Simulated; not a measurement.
# Pb2Nb6, r2SCAN with spin-orbit coupling: a self-consistent calculation at fixed positions

Program: an electronic-structure code (development build), plane waves with its own PAW datasets. The cell is a known structure type with other elements put in, at an estimated volume. It was generated, and needn't be a real material.

## Input

Lengths are in Å, energies in eV and positions fractional. Keys for the starting density, mixing and convergence are left out.

```yaml
crystal:
  lattice:
    - [5.155109, 0.0, 0.0]
    - [0.0, 5.155109, 0.0]
    - [0.0, 0.0, 5.155109]
  atoms:
    - { symbol: Pb, position: [0.0, 0.0, 0.0] }
    - { symbol: Pb, position: [0.5, 0.5, 0.5] }
    - { symbol: Nb, position: [0.25, 0.0, 0.5], spin: 1, spin_axis: [1.0, 0.0, 0.0] }
    - { symbol: Nb, position: [0.5, 0.75, 0.0], spin: 1, spin_axis: [1.0, 0.0, 0.0] }
    - { symbol: Nb, position: [0.75, 0.0, 0.5], spin: 1, spin_axis: [1.0, 0.0, 0.0] }
    - { symbol: Nb, position: [0.5, 0.25, 0.0], spin: 1, spin_axis: [1.0, 0.0, 0.0] }
    - { symbol: Nb, position: [0.0, 0.5, 0.75], spin: 1, spin_axis: [1.0, 0.0, 0.0] }
    - { symbol: Nb, position: [0.0, 0.5, 0.25], spin: 1, spin_axis: [1.0, 0.0, 0.0] }
kpoints:
  mp_grid: { grid: [4, 4, 4], shift: [0.0, 0.0, 0.0] }
magnetization:
  noncollinear: true
  spin_orbit: true
scf:
  occupations: { method: fermi_dirac }
hamiltonian:
  pseudopotentials: { kind: paw_fr }
  xc: r2scan
basis:
  ecutwfc: 500
```

## Result

- Free energy: -51123.4934 eV per cell, -6390.4367 eV per atom (its zero depends on the PAW datasets)
- Energy extrapolated to zero smearing: -51123.3684 eV per cell
- Valence electrons: 106
- k-points at the start of the run: 18
- Spin: spinor wavefunctions, with every site's spin moment under 0.01 μB

Electrons near each atom are the smooth valence density's integral over a sphere (radii in Å: Pb 1.40, Nb 1.40). The spheres may overlap, only waves up to 11 Å⁻¹ are summed, and the values aren't ionic charges.

| Atom | Electrons |
|---|---|
| Pb 1 | 12.65 |
| Pb 2 | 12.65 |
| Nb 3 | 11.63 |
| Nb 4 | 11.63 |
| Nb 5 | 11.63 |
| Nb 6 | 11.63 |
| Nb 7 | 11.63 |
| Nb 8 | 11.63 |

Long-wave Fourier components of the smooth valence density, as its integral over the cell times exp(-iG·r), in electrons:

| h k l | d, Å | Re | Im |
|---|---|---|---|
| 0 1 1 | 3.645 | 1.42 | 0.00 |
| 0 1 -1 | 3.645 | 1.42 | 0.00 |
| 1 0 1 | 3.645 | 1.42 | 0.00 |
| 1 0 -1 | 3.645 | 1.42 | 0.00 |
| 1 1 0 | 3.645 | 1.42 | 0.00 |
| 1 -1 0 | 3.645 | 1.42 | 0.00 |
| 0 0 2 | 2.578 | 23.8 | 0.00 |
| 0 2 0 | 2.578 | 23.8 | 0.00 |
| 2 0 0 | 2.578 | 23.8 | 0.00 |
| 0 1 2 | 2.305 | 18.9 | 0.00 |
| 0 1 -2 | 2.305 | 18.9 | 0.00 |
| 0 2 1 | 2.305 | -18.9 | 0.00 |
| 0 2 -1 | 2.305 | -18.9 | 0.00 |
| 1 0 2 | 2.305 | -18.9 | 0.00 |

This state isn't known to be the ground state.
